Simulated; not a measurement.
# CaSi2Ni4, r2SCAN: a self-consistent calculation at fixed positions

Program: an electronic-structure code (development build), plane waves with its own PAW datasets. The cell is a crystal's, with a point defect. It was generated, and needn't be a real material.

## Input

Lengths are in Å, energies in eV and positions fractional. Keys for the starting density, mixing and convergence are left out.

```yaml
crystal:
  lattice:
    - [2.022896, 3.464988, 0.021293]
    - [-1.978679, 3.439459, 0.017742]
    - [0.008769, 0.05565, 9.848523]
  atoms:
    - { symbol: Ca, position: [0.609157, 0.640187, 0.733873] }
    - { symbol: Si, position: [0.023487, 0.983827, 0.022726] }
    - { symbol: Si, position: [0.990255, 0.995219, 0.506914] }
    - { symbol: Ni, position: [0.290715, 0.416925, 0.970975] }
    - { symbol: Ni, position: [0.668927, 0.679635, 0.466444] }
    - { symbol: Ni, position: [0.366191, 0.296376, 0.540632] }
    - { symbol: Ni, position: [0.739297, 0.66789, 0.052289] }
kpoints:
  mp_grid: { grid: [5, 5, 2], shift: [0.5, 0.0, 0.5] }
magnetization:
  spin_polarized: false
scf:
  occupations: { method: fermi_dirac, width: 0.0912 }
  lower_state_search: "off"
hamiltonian:
  pseudopotentials: { kind: paw }
  xc: r2scan
basis:
  ecutwfc: 500
```

## Result

- Free energy: -26480.3787 eV per cell, -3782.9112 eV per atom (its zero depends on the PAW datasets)
- Energy extrapolated to zero smearing: -26480.3243 eV per cell
- Valence electrons: 90
- k-points at the start of the run: 25
- Spin: not polarised

Electrons near each atom are the smooth valence density's integral over a sphere (radii in Å: Ca 1.40, Si 1.40, Ni 1.38). The spheres may overlap, only waves up to 11 Å⁻¹ are summed, and the values aren't ionic charges.

| Atom | Electrons |
|---|---|
| Ca 1 | 8.47 |
| Si 2 | 3.95 |
| Si 3 | 3.72 |
| Ni 4 | 18.10 |
| Ni 5 | 17.91 |
| Ni 6 | 18.04 |
| Ni 7 | 18.01 |

Long-wave Fourier components of the smooth valence density, as its integral over the cell times exp(-iG·r), in electrons:

| h k l | d, Å | Re | Im |
|---|---|---|---|
| 0 0 1 | 9.848 | -1.26 | 7.12 |
| 0 0 2 | 4.924 | 53.9 | -7.87 |
| 1 0 0 | 3.481 | -23.3 | 6.06 |
| 1 1 0 | 3.452 | -28.9 | 0.58 |
| 0 1 0 | 3.443 | -31.1 | 9.59 |
| 1 0 1 | 3.290 | 20.5 | -8.78 |
| 0 0 3 | 3.283 | 0.05 | -8.70 |
| 1 0 -1 | 3.275 | 3.64 | 3.39 |
| 1 1 1 | 3.269 | -4.06 | 8.99 |
| 0 1 1 | 3.254 | -1.88 | 1.35 |
| 1 1 -1 | 3.246 | 4.72 | 3.27 |
| 0 1 -1 | 3.246 | -15.2 | 8.73 |
| 1 0 2 | 2.852 | -7.86 | -1.23 |
| 1 1 2 | 2.842 | -23.6 | 16.9 |

This state isn't known to be the ground state.
